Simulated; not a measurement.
# Bi2CO5, r2SCAN: a self-consistent calculation at fixed positions

Program: an electronic-structure code (development build), plane waves with its own PAW datasets. The cell matches entry 9004677 of the Crystallography Open Database, at 1.033 times its volume per atom.

## Input

Lengths are in Å, energies in eV and positions fractional. Keys for the starting density, mixing and convergence are left out.

```yaml
crystal:
  lattice:
    - [0.0, 3.904312, 0.0]
    - [3.907345, 0.0, 0.0]
    - [1.953673, 1.952156, -6.912412]
  atoms:
    - { symbol: Bi, position: [0.0, 0.0, 0.0] }
    - { symbol: Bi, position: [0.68433, 0.68433, 0.63134] }
    - { symbol: C, position: [0.338, 0.338, 0.324] }
    - { symbol: O, position: [0.604, 0.104, 0.792] }
    - { symbol: O, position: [0.102, 0.602, 0.796] }
    - { symbol: O, position: [0.591, 0.305, 0.39] }
    - { symbol: O, position: [0.019, 0.305, 0.39] }
    - { symbol: O, position: [0.443, 0.443, 0.114] }
kpoints:
  mp_grid: { grid: [5, 5, 3], shift: [0.5, 0.0, 0.0] }
magnetization:
  spin_polarized: false
scf:
  occupations: { method: fermi_dirac }
  lower_state_search: "off"
hamiltonian:
  pseudopotentials: { kind: paw }
  xc: r2scan
basis:
  ecutwfc: 500
```

## Result

- Free energy: -27910.2615 eV per cell, -3488.7827 eV per atom (its zero depends on the PAW datasets)
- Energy extrapolated to zero smearing: -27910.2464 eV per cell
- Valence electrons: 64
- k-points at the start of the run: 38
- Spin: not polarised

Electrons near each atom are the smooth valence density's integral over a sphere (radii in Å: Bi 1.40, C 1.06, O 0.95). The spheres may overlap, only waves up to 11 Å⁻¹ are summed, and the values aren't ionic charges.

| Atom | Electrons |
|---|---|
| Bi 1 | 12.43 |
| Bi 2 | 12.67 |
| C 3 | 6.20 |
| O 4 | 5.69 |
| O 5 | 5.68 |
| O 6 | 6.18 |
| O 7 | 6.18 |
| O 8 | 5.75 |

Long-wave Fourier components of the smooth valence density, as its integral over the cell times exp(-iG·r), in electrons:

| h k l | d, Å | Re | Im |
|---|---|---|---|
| 0 0 1 | 6.912 | 1.21 | 6.35 |
| 0 1 0 | 3.760 | -3.85 | -4.77 |
| 0 1 1 | 3.760 | -3.85 | 4.77 |
| 1 0 0 | 3.757 | 0.44 | 7.04 |
| 1 0 1 | 3.757 | 0.44 | -7.04 |
| 0 0 2 | 3.456 | 1.15 | 2.70 |
| 0 1 2 | 2.980 | 22.5 | 2.06 |
| 0 1 -1 | 2.980 | 22.5 | -2.06 |
| 1 0 2 | 2.979 | 13.4 | 7.72 |
| 1 0 -1 | 2.979 | 13.4 | -7.72 |
| 1 1 1 | 2.762 | 10.0 | 0.00 |
| 1 -1 0 | 2.762 | 10.0 | 0.00 |
| 1 1 0 | 2.565 | 3.42 | 5.97 |
| 1 -1 1 | 2.565 | 3.42 | -5.97 |

This state isn't known to be the ground state.
